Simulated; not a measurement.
# MoN, r2SCAN: a self-consistent calculation at fixed positions

Program: an electronic-structure code (development build), plane waves with its own PAW datasets. The cell is a known structure type with other elements put in, then strained and with its atoms displaced. It was generated, and needn't be a real material.

## Input

Lengths are in Å, energies in eV and positions fractional. Keys for the starting density, mixing and convergence are left out.

```yaml
crystal:
  lattice:
    - [0.003957, 2.209936, 2.219206]
    - [2.25715, -0.013102, 2.236264]
    - [2.242948, 2.212793, 0.0011]
  atoms:
    - { symbol: Mo, position: [0.107299, 0.050813, 0.83758] }
    - { symbol: "N", position: [0.442441, 0.588935, 0.4655] }
kpoints:
  mp_grid: { grid: [7, 7, 7], shift: [0.5, 0.5, 0.5] }
magnetization:
  spin_polarized: false
scf:
  occupations: { method: gaussian, width: 0.2419 }
  lower_state_search: "off"
hamiltonian:
  pseudopotentials: { kind: paw }
  xc: r2scan
basis:
  ecutwfc: 500
```

## Result

- Free energy: -5352.2530 eV per cell, -2676.1265 eV per atom (its zero depends on the PAW datasets)
- Energy extrapolated to zero smearing: -5352.2302 eV per cell
- Valence electrons: 19
- k-points at the start of the run: 172
- Spin: not polarised

Electrons near each atom are the smooth valence density's integral over a sphere (radii in Å: Mo 1.40, N 1.02). The spheres may overlap, only waves up to 11 Å⁻¹ are summed, and the values aren't ionic charges.

| Atom | Electrons |
|---|---|
| Mo 1 | 13.10 |
| N 2 | 5.13 |

Long-wave Fourier components of the smooth valence density, as the integral over the cell of the density times exp(-iG·r), in electrons:

| h k l | d, Å | Re | Im |
|---|---|---|---|
| 0 1 0 | 2.593 | 3.69 | -0.45 |
| 1 1 1 | 2.573 | 3.51 | 0.11 |
| 0 0 1 | 2.571 | 0.43 | 4.90 |
| 1 0 0 | 2.567 | 2.23 | -5.13 |
| 0 1 1 | 2.248 | 6.40 | 2.60 |
| 1 1 0 | 2.227 | 5.27 | -4.87 |
| 1 0 1 | 2.218 | 6.96 | 3.11 |
| 1 2 1 | 1.589 | 3.52 | -1.39 |
| 1 -1 0 | 1.582 | 3.15 | 0.12 |
| 0 1 -1 | 1.577 | 1.48 | -3.33 |
| 1 0 -1 | 1.576 | 0.89 | -2.29 |
| 1 1 2 | 1.575 | 2.46 | 2.44 |
| 2 1 1 | 1.566 | 3.13 | -1.04 |
| 0 2 1 | 1.358 | 1.04 | 1.08 |

This state isn't known to be the ground state.
